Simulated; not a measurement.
# Mg3Pd4Eu4, r2SCAN: a self-consistent calculation at fixed positions

Program: an electronic-structure code (development build), plane waves with its own PAW datasets. The cell is a crystal's, with a point defect. It was generated, and needn't be a real material.

## Input

Lengths are in Å, energies in eV and positions fractional. Keys for the starting density, mixing and convergence are left out.

```yaml
crystal:
  lattice:
    - [7.687113, 0.103846, -0.10529]
    - [0.060649, 4.459091, -0.032174]
    - [-0.120992, -0.063306, 8.251293]
  atoms:
    - { symbol: Mg, position: [0.142991, 0.308087, 0.056803] }
    - { symbol: Mg, position: [0.376411, 0.767697, 0.574654] }
    - { symbol: Mg, position: [0.63719, 0.220892, 0.441892] }
    - { symbol: Pd, position: [0.278439, 0.250791, 0.404412] }
    - { symbol: Pd, position: [0.215402, 0.760959, 0.880161] }
    - { symbol: Pd, position: [0.772508, 0.235088, 0.128666] }
    - { symbol: Pd, position: [0.713311, 0.733273, 0.632681] }
    - { symbol: Eu, position: [0.007629, 0.226717, 0.665429] }
    - { symbol: Eu, position: [0.470336, 0.734143, 0.155525] }
    - { symbol: Eu, position: [0.496737, 0.249594, 0.812435] }
    - { symbol: Eu, position: [0.959969, 0.764324, 0.313924] }
kpoints:
  mp_grid: { grid: [3, 4, 3], shift: [0.0, 0.0, 0.5] }
magnetization:
  spin_polarized: false
scf:
  occupations: { method: fermi_dirac, width: 0.0828 }
  lower_state_search: standard
hamiltonian:
  pseudopotentials: { kind: paw }
  xc: r2scan
basis:
  ecutwfc: 500
```

## Result

- Free energy: -68818.1446 eV per cell, -6256.1950 eV per atom (its zero depends on the PAW datasets)
- Energy extrapolated to zero smearing: -68817.9248 eV per cell
- Valence electrons: 170
- k-points at the start of the run: 19
- Spin: not polarised

Electrons near each atom are the smooth valence density's integral over a sphere (radii in Å: Mg 1.40, Pd 1.40, Eu 1.40). The spheres may overlap, only waves up to 11 Å⁻¹ are summed, and the values aren't ionic charges.

| Atom | Electrons |
|---|---|
| Mg 1 | 8.98 |
| Mg 2 | 9.09 |
| Mg 3 | 9.02 |
| Pd 4 | 17.27 |
| Pd 5 | 17.31 |
| Pd 6 | 17.23 |
| Pd 7 | 17.29 |
| Eu 8 | 14.66 |
| Eu 9 | 14.67 |
| Eu 10 | 14.70 |
| Eu 11 | 14.67 |

Long-wave Fourier components of the smooth valence density, as its integral over the cell times exp(-iG·r), in electrons:

| h k l | d, Å | Re | Im |
|---|---|---|---|
| 0 0 1 | 8.248 | -8.98 | 0.50 |
| 1 0 0 | 7.683 | -7.98 | -6.76 |
| 1 0 -1 | 5.702 | -6.84 | -2.66 |
| 1 0 1 | 5.545 | 6.02 | -12.7 |
| 0 1 0 | 4.457 | 2.00 | -7.66 |
| 0 0 2 | 4.124 | -6.36 | -11.8 |
| 0 1 -1 | 3.945 | 1.33 | -1.53 |
| 1 1 0 | 3.901 | 5.39 | -2.68 |
| 0 1 1 | 3.898 | -9.54 | 0.52 |
| 2 0 0 | 3.841 | -9.96 | -1.55 |
| 1 -1 0 | 3.812 | -2.95 | 6.81 |
| 1 0 -2 | 3.677 | -39.9 | -11.8 |
| 1 0 2 | 3.592 | 30.0 | -11.3 |
| 1 1 -1 | 3.564 | 16.6 | -0.90 |

This state isn't known to be the ground state.
